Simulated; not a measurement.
# N4Ga4, a composed functional: a self-consistent calculation at fixed positions

Program: an electronic-structure code (development build), plane waves with its own PAW datasets. The cell is a crystal's, with a point defect. It was generated, and needn't be a real material.

## Input

Lengths are in Å, energies in eV and positions fractional. Keys for the starting density, mixing and convergence are left out.

```yaml
crystal:
  lattice:
    - [4.970328, 2.886574, 0.038209]
    - [-1.595395, 2.78026, -0.005005]
    - [3.318061, 0.064064, 5.240219]
  atoms:
    - { symbol: "N", position: [0.319338, 0.002247, 0.019008] }
    - { symbol: Ga, position: [0.84196, 0.514487, 0.01306] }
    - { symbol: Ga, position: [0.370708, 0.296092, 0.553467] }
    - { symbol: Ga, position: [0.920119, 0.773185, 0.501501] }
    - { symbol: "N", position: [0.123383, 0.180131, 0.37204] }
    - { symbol: "N", position: [0.632421, 0.70653, 0.37263] }
    - { symbol: "N", position: [0.232001, 0.441434, 0.883634] }
    - { symbol: Ga, position: [0.726988, 0.907109, 0.870525] }
kpoints:
  mp_grid: { grid: [4, 6, 4], shift: [0.0, 0.0, 0.0] }
magnetization:
  spin_polarized: false
scf:
  occupations: { method: fermi_dirac }
  lower_state_search: "off"
hamiltonian:
  pseudopotentials: { kind: paw }
  xc: { exchange: { rpbe: 0.89, pbe: 0.11 }, correlation: lyp }
basis:
  ecutwfc: 420
```

## Result

- Free energy: -16685.4051 eV per cell, -2085.6756 eV per atom (its zero depends on the PAW datasets)
- Energy extrapolated to zero smearing: -16685.3781 eV per cell
- Valence electrons: 72
- k-points at the start of the run: 52
- Spin: not polarised

Electrons near each atom are the smooth valence density's integral over a sphere (radii in Å: N 1.02, Ga 1.40). The spheres may overlap, only waves up to 11 Å⁻¹ are summed, and the values aren't ionic charges.

| Atom | Electrons |
|---|---|
| N 1 | 4.45 |
| Ga 2 | 13.22 |
| Ga 3 | 12.77 |
| Ga 4 | 13.21 |
| N 5 | 4.85 |
| N 6 | 4.89 |
| N 7 | 4.82 |
| Ga 8 | 13.41 |

Long-wave Fourier components of the smooth valence density, as its integral over the cell times exp(-iG·r), in electrons:

| h k l | d, Å | Re | Im |
|---|---|---|---|
| 0 0 1 | 5.218 | -1.47 | 7.13 |
| 1 0 1 | 5.063 | -1.23 | 8.31 |
| 1 0 0 | 5.006 | 5.40 | 9.82 |
| 0 1 -1 | 3.067 | -2.29 | -0.24 |
| 0 1 0 | 3.061 | -2.08 | 5.23 |
| 1 0 2 | 2.994 | -2.46 | 5.37 |
| 1 0 -1 | 2.958 | 2.77 | 12.8 |
| 2 0 1 | 2.874 | -22.6 | -10.8 |
| 1 1 0 | 2.806 | -24.3 | 9.74 |
| 1 -1 1 | 2.793 | -24.4 | 8.28 |
| 0 0 2 | 2.609 | 25.6 | 10.0 |
| 2 0 2 | 2.532 | 14.9 | 13.2 |
| 2 0 0 | 2.503 | -12.0 | 16.0 |
| 1 1 1 | 2.475 | -15.4 | -17.4 |

This state isn't known to be the ground state.
